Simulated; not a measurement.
# Bi2F2Tl2, a composed functional: a self-consistent calculation at fixed positions

Program: an electronic-structure code (development build), plane waves with its own PAW datasets. The cell is a known structure type with other elements put in, then strained and with its atoms displaced. It was generated, and needn't be a real material.

## Input

Lengths are in Å, energies in eV and positions fractional. Keys for the starting density, mixing and convergence are left out.

```yaml
crystal:
  lattice:
    - [4.386045, -0.016423, 0.00945]
    - [-0.016423, 4.352885, 0.013272]
    - [0.015685, 0.022027, 7.22013]
  atoms:
    - { symbol: Bi, position: [0.968087, 0.446511, 0.194471] }
    - { symbol: Bi, position: [0.493535, 0.023696, 0.787206] }
    - { symbol: F, position: [0.976079, 0.477594, 0.666843] }
    - { symbol: F, position: [0.494051, 0.006063, 0.316835] }
    - { symbol: Tl, position: [0.030234, 0.970153, 0.997009] }
    - { symbol: Tl, position: [0.503486, 0.499633, 0.980338] }
kpoints:
  mp_grid: { grid: [3, 3, 2], shift: [0, 0, 0] }
magnetization:
  spin_polarized: false
scf:
  occupations: { method: fermi_dirac, width: 0.1241 }
hamiltonian:
  pseudopotentials: { kind: paw }
  xc: { exchange: pbesol, correlation: pbesol, exx: { coeff: 0.342 } }
basis:
  ecutwfc: 420
```

## Result

The hybrid ran on the mesh above. Its free energy and density were then corrected to a 4×4×3 mesh, by adding the change that a PBEsol run showed between the two meshes.

- Free energy: -48906.7501 eV per cell, -8151.1250 eV per atom (its zero depends on the PAW datasets)
- Valence electrons: 70
- k-points at the start of the run: 10
- Spin: not polarised

Electrons near each atom are the smooth valence density's integral over a sphere (radii in Å: Bi 1.40, F 0.96, Tl 1.40). The spheres may overlap, only waves up to 11 Å⁻¹ are summed, and the values aren't ionic charges.

| Atom | Electrons |
|---|---|
| Bi 1 | 13.03 |
| Bi 2 | 13.08 |
| F 3 | 6.66 |
| F 4 | 6.66 |
| Tl 5 | 11.78 |
| Tl 6 | 11.80 |

Long-wave Fourier components of the smooth valence density, as its integral over the cell times exp(-iG·r), in electrons:

| h k l | d, Å | Re | Im |
|---|---|---|---|
| 0 0 1 | 7.220 | 23.9 | 1.73 |
| 1 0 0 | 4.386 | -0.44 | 0.86 |
| 0 1 0 | 4.353 | 0.38 | -4.51 |
| 1 0 1 | 3.756 | 1.54 | -9.37 |
| 1 0 -1 | 3.741 | -0.80 | 6.95 |
| 0 1 1 | 3.738 | -1.50 | 6.46 |
| 0 1 -1 | 3.718 | 0.63 | -5.18 |
| 0 0 2 | 3.610 | -6.29 | -0.20 |
| 1 -1 0 | 3.101 | -13.6 | -3.71 |
| 1 1 0 | 3.078 | -12.0 | -5.03 |
| 1 -1 -1 | 2.851 | 11.1 | -3.32 |
| 1 -1 1 | 2.848 | 15.2 | -1.42 |
| 1 1 1 | 2.839 | 10.8 | -0.33 |
| 1 1 -1 | 2.824 | 16.7 | -0.70 |

This state isn't known to be the ground state.
